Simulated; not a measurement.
# ThAs, a composed functional: a self-consistent calculation at fixed positions

Program: an electronic-structure code (development build), plane waves with its own PAW datasets. The cell is a known structure type with other elements put in, then strained and with its atoms displaced. It was generated, and needn't be a real material.

## Input

Lengths are in Å, energies in eV and positions fractional. Keys for the starting density, mixing and convergence are left out.

```yaml
crystal:
  lattice:
    - [1.6e-05, 2.98005, 2.979614]
    - [2.979862, 1.2e-05, 2.979618]
    - [2.979872, 2.980065, 1.0e-06]
  atoms:
    - { symbol: Th, position: [0.953106, 0.010345, 0.998771] }
    - { symbol: As, position: [0.592099, 0.523644, 0.393682] }
kpoints:
  mp_grid: { grid: [3, 3, 3], shift: [0, 0, 0] }
magnetization:
  spin_polarized: false
scf:
  occupations: { method: fermi_dirac }
hamiltonian:
  pseudopotentials: { kind: paw }
  xc:
    exchange: hjs_pbesol
    correlation: pbesol
    exx: { coeff: 0.19, omega: 0.212 }
basis:
  ecutwfc: 420
```

## Result

The hybrid ran on the mesh above. Its free energy and density were then corrected to a 5×5×5 mesh, by adding the change that a PBEsol run showed between the two meshes.

- Free energy: -17917.2213 eV per cell, -8958.6107 eV per atom (its zero depends on the PAW datasets)
- Valence electrons: 27
- k-points at the start of the run: 14
- Spin: not polarised

Electrons near each atom are the smooth valence density's integral over a sphere (radii in Å: Th 1.40, As 1.40). The spheres may overlap, only waves up to 11 Å⁻¹ are summed, and the values aren't ionic charges.

| Atom | Electrons |
|---|---|
| Th 1 | 8.62 |
| As 2 | 14.54 |

Long-wave Fourier components of the smooth valence density, as its integral over the cell times exp(-iG·r), in electrons:

| h k l | d, Å | Re | Im |
|---|---|---|---|
| 1 1 1 | 3.441 | -6.30 | 1.81 |
| 0 0 1 | 3.441 | -3.78 | -6.85 |
| 0 1 0 | 3.441 | -6.07 | 1.33 |
| 1 0 0 | 3.441 | -4.57 | 7.50 |
| 1 0 1 | 2.980 | 13.6 | 2.01 |
| 0 1 1 | 2.980 | 12.4 | 4.80 |
| 1 1 0 | 2.980 | 11.1 | -5.85 |
| 1 1 2 | 2.107 | 7.47 | 4.64 |
| 1 -1 0 | 2.107 | 8.10 | -2.69 |
| 0 1 -1 | 2.107 | 6.42 | -5.58 |
| 2 1 1 | 2.107 | 7.16 | -3.84 |
| 1 2 1 | 2.107 | 8.57 | -1.34 |
| 1 0 -1 | 2.107 | 3.64 | -6.78 |
| 1 0 2 | 1.797 | -4.05 | -4.25 |

This state isn't known to be the ground state.
